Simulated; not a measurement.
# CrB4Lu2Br2O2, PBE: a self-consistent calculation at fixed positions

Program: an electronic-structure code (development build), plane waves with its own PAW datasets. The cell is a stack of two films. It was generated, and needn't be a real material.

## Input

Lengths are in Å, energies in eV and positions fractional. Keys for the starting density, mixing and convergence are left out.

```yaml
crystal:
  lattice:
    - [3.907867, -0.025266, -0.023363]
    - [-0.540715, 3.783543, -0.025026]
    - [-0.068749, -0.084185, 11.275917]
  atoms:
    - { symbol: Cr, position: [0.654996, 0.289945, 0.112448] }
    - { symbol: B, position: [0.651196, 0.687411, 0.204565] }
    - { symbol: B, position: [0.788703, 0.747471, 0.026118] }
    - { symbol: B, position: [0.08129, 0.036928, 0.014108] }
    - { symbol: B, position: [0.198912, 0.281004, 0.175584] }
    - { symbol: Lu, position: [0.822711, 0.34491, 0.540146] }
    - { symbol: Lu, position: [0.359439, 0.899234, 0.726273] }
    - { symbol: Br, position: [0.410544, 0.88693, 0.385891] }
    - { symbol: Br, position: [0.886626, 0.356749, 0.884181] }
    - { symbol: O, position: [0.865566, 0.888335, 0.636388] }
    - { symbol: O, position: [0.404167, 0.413187, 0.645044] }
kpoints:
  mp_grid: { grid: [5, 5, 2], shift: [0.5, 0.0, 0.0] }
magnetization:
  spin_polarized: false
scf:
  occupations: { method: fermi_dirac }
  lower_state_search: "off"
hamiltonian:
  pseudopotentials: { kind: paw }
  xc: pbe
basis:
  ecutwfc: 420
```

## Result

- Free energy: -40167.9286 eV per cell, -3651.6299 eV per atom (its zero depends on the PAW datasets)
- Energy extrapolated to zero smearing: -40167.8708 eV per cell
- Valence electrons: 102
- k-points at the start of the run: 26
- Spin: not polarised

Electrons near each atom are the smooth valence density's integral over a sphere (radii in Å: Cr 1.40, B 1.15, Lu 1.40, Br 1.40, O 0.95). The spheres may overlap, only waves up to 11 Å⁻¹ are summed, and the values aren't ionic charges.

| Atom | Electrons |
|---|---|
| Cr 1 | 14.26 |
| B 2 | 2.67 |
| B 3 | 3.19 |
| B 4 | 3.09 |
| B 5 | 2.62 |
| Lu 6 | 23.09 |
| Lu 7 | 23.15 |
| Br 8 | 6.11 |
| Br 9 | 6.27 |
| O 10 | 5.79 |
| O 11 | 5.81 |

Long-wave Fourier components of the smooth valence density, as its integral over the cell times exp(-iG·r), in electrons:

| h k l | d, Å | Re | Im |
|---|---|---|---|
| 0 0 1 | 11.274 | -16.4 | 24.2 |
| 0 0 2 | 5.637 | 0.54 | -34.0 |
| 1 0 0 | 3.865 | -9.52 | 13.4 |
| 0 1 0 | 3.780 | 2.90 | -13.4 |
| 0 0 3 | 3.758 | -2.15 | -8.53 |
| 1 0 -1 | 3.672 | -16.4 | -2.15 |
| 1 0 1 | 3.640 | 8.55 | -7.03 |
| 0 1 -1 | 3.600 | 13.8 | -8.79 |
| 0 1 1 | 3.567 | -6.81 | 13.3 |
| 1 0 -2 | 3.209 | 7.07 | 23.9 |
| 1 0 2 | 3.167 | 31.2 | 33.8 |
| 0 1 -2 | 3.161 | -7.70 | -27.2 |
| 0 1 2 | 3.118 | -32.0 | -18.7 |
| 1 -1 0 | 2.927 | -30.8 | -11.7 |

This state isn't known to be the ground state.
